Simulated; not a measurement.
# Ba3Fe2Mo2O12, r2SCAN: a self-consistent calculation at fixed positions

Program: an electronic-structure code (development build), plane waves with its own PAW datasets. The cell is a crystal's, with a point defect. It was generated, and needn't be a real material.

## Input

Lengths are in Å, energies in eV and positions fractional. Keys for the starting density, mixing and convergence are left out.

```yaml
crystal:
  lattice:
    - [-4.078056, -0.091504, 3.934662]
    - [4.096472, 0.094759, 3.953078]
    - [0.186263, 8.091469, 0.003255]
  atoms:
    - { symbol: Ba, position: [0.504122, 0.995074, 0.758387] }
    - { symbol: Ba, position: [0.014359, 0.5121, 0.749151] }
    - { symbol: Ba, position: [0.512292, 0.9832, 0.250367] }
    - { symbol: Fe, position: [0.98894, 0.991855, 0.499451] }
    - { symbol: Fe, position: [0.506173, 0.5142, 0.995617] }
    - { symbol: Mo, position: [0.995268, 0.000817, 0.997723] }
    - { symbol: Mo, position: [0.496254, 0.505566, 0.499088] }
    - { symbol: O, position: [0.280987, 0.755217, 0.502948] }
    - { symbol: O, position: [0.764972, 0.23804, 0.983536] }
    - { symbol: O, position: [0.000306, 0.000577, 0.238784] }
    - { symbol: O, position: [0.486971, 0.492349, 0.745019] }
    - { symbol: O, position: [0.265818, 0.754809, 0.990046] }
    - { symbol: O, position: [0.750967, 0.267968, 0.498137] }
    - { symbol: O, position: [0.996888, 0.004017, 0.756639] }
    - { symbol: O, position: [0.495925, 0.502481, 0.264005] }
    - { symbol: O, position: [0.236643, 0.240903, 0.000721] }
    - { symbol: O, position: [0.734596, 0.747383, 0.495996] }
    - { symbol: O, position: [0.255206, 0.286267, 0.490941] }
    - { symbol: O, position: [0.769371, 0.759479, 0.005123] }
kpoints:
  mp_grid: { grid: [3, 3, 3], shift: [0.5, 0.5, 0.0] }
magnetization:
  spin_polarized: false
scf:
  occupations: { method: methfessel_paxton, width: 0.051 }
  lower_state_search: "off"
hamiltonian:
  pseudopotentials: { kind: paw }
  xc: r2scan
total_charge: -1
basis:
  ecutwfc: 500
```

## Result

- Free energy: -43622.6082 eV per cell, -2295.9267 eV per atom (its zero depends on the PAW datasets)
- Energy extrapolated to zero smearing: -43622.6089 eV per cell
- Valence electrons: 163
- k-points at the start of the run: 14
- Spin: not polarised

Electrons near each atom are the smooth valence density's integral over a sphere (radii in Å: Ba 1.40, Fe 1.40, Mo 1.40, O 0.95). The spheres may overlap, only waves up to 11 Å⁻¹ are summed, and the values aren't ionic charges.

| Atom | Electrons |
|---|---|
| Ba 1 | 7.46 |
| Ba 2 | 7.44 |
| Ba 3 | 7.42 |
| Fe 4 | 15.60 |
| Fe 5 | 15.73 |
| Mo 6 | 13.64 |
| Mo 7 | 13.81 |
| O 8 | 5.75 |
| O 9 | 5.73 |
| O 10 | 5.67 |
| O 11 | 5.75 |
| O 12 | 5.71 |
| O 13 | 5.68 |
| O 14 | 5.75 |
| O 15 | 5.69 |
| O 16 | 5.72 |
| O 17 | 5.78 |
| O 18 | 5.75 |
| O 19 | 5.78 |

Long-wave Fourier components of the smooth valence density, as its integral over the cell times exp(-iG·r), in electrons:

| h k l | d, Å | Re | Im |
|---|---|---|---|
| 0 0 1 | 8.085 | 0.28 | 9.04 |
| 0 1 0 | 5.687 | 6.43 | 3.65 |
| 1 0 0 | 5.661 | -7.65 | 1.22 |
| 0 1 1 | 4.724 | -1.23 | -6.17 |
| 1 0 -1 | 4.707 | -3.54 | -5.85 |
| 0 1 -1 | 4.582 | -2.29 | 5.91 |
| 1 0 1 | 4.571 | -1.77 | 5.58 |
| 1 -1 0 | 4.084 | 49.7 | 6.60 |
| 0 0 2 | 4.043 | 49.5 | 4.13 |
| 1 1 0 | 3.944 | 49.4 | -0.21 |
| 1 -1 -1 | 3.714 | -0.39 | 5.43 |
| 1 -1 1 | 3.580 | 0.12 | -6.01 |
| 1 1 1 | 3.546 | -1.50 | -4.89 |
| 1 1 -1 | 3.544 | 1.02 | 0.22 |

This state isn't known to be the ground state.
